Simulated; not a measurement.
# ThGe, r2SCAN: a self-consistent calculation at fixed positions

Program: an electronic-structure code (development build), plane waves with its own PAW datasets. The cell is a known structure type with other elements put in, at an estimated volume. It was generated, and needn't be a real material.

## Input

Lengths are in Å, energies in eV and positions fractional. Keys for the starting density, mixing and convergence are left out.

```yaml
crystal:
  lattice:
    - [0.0, 2.992, 2.992]
    - [2.992, 0.0, 2.992]
    - [2.992, 2.992, 0.0]
  atoms:
    - { symbol: Th, position: [0.0, 0.0, 0.0] }
    - { symbol: Ge, position: [0.5, 0.5, 0.5] }
kpoints:
  mp_grid: { grid: [5, 5, 5], shift: [0.0, 0.0, 0.0] }
magnetization:
  spin_polarized: false
scf:
  occupations: { method: cold, width: 0.0667 }
  lower_state_search: "off"
hamiltonian:
  pseudopotentials: { kind: paw }
  xc: r2scan
basis:
  ecutwfc: 500
```

## Result

- Free energy: -17549.1873 eV per cell, -8774.5937 eV per atom (its zero depends on the PAW datasets)
- Energy extrapolated to zero smearing: -17549.1863 eV per cell
- Valence electrons: 26
- k-points at the start of the run: 10
- Spin: not polarised

Electrons near each atom are the smooth valence density's integral over a sphere (radii in Å: Th 1.40, Ge 1.40). The spheres may overlap, only waves up to 11 Å⁻¹ are summed, and the values aren't ionic charges.

| Atom | Electrons |
|---|---|
| Th 1 | 8.48 |
| Ge 2 | 13.32 |

Long-wave Fourier components of the smooth valence density, as its integral over the cell times exp(-iG·r), in electrons:

| h k l | d, Å | Re | Im |
|---|---|---|---|
| 0 0 1 | 3.455 | -5.69 | 0.00 |
| 0 1 0 | 3.455 | -5.69 | 0.00 |
| 1 0 0 | 3.455 | -5.69 | 0.00 |
| 1 1 1 | 3.455 | -5.69 | 0.00 |
| 0 1 1 | 2.992 | 13.5 | 0.00 |
| 1 0 1 | 2.992 | 13.5 | 0.00 |
| 1 1 0 | 2.992 | 13.5 | 0.00 |
| 0 1 -1 | 2.116 | 8.93 | 0.00 |
| 1 0 -1 | 2.116 | 8.93 | 0.00 |
| 1 1 2 | 2.116 | 8.93 | 0.00 |
| 1 2 1 | 2.116 | 8.93 | 0.00 |
| 1 -1 0 | 2.116 | 8.93 | 0.00 |
| 2 1 1 | 2.116 | 8.93 | 0.00 |
| 0 1 2 | 1.804 | -6.07 | 0.00 |

This state isn't known to be the ground state.
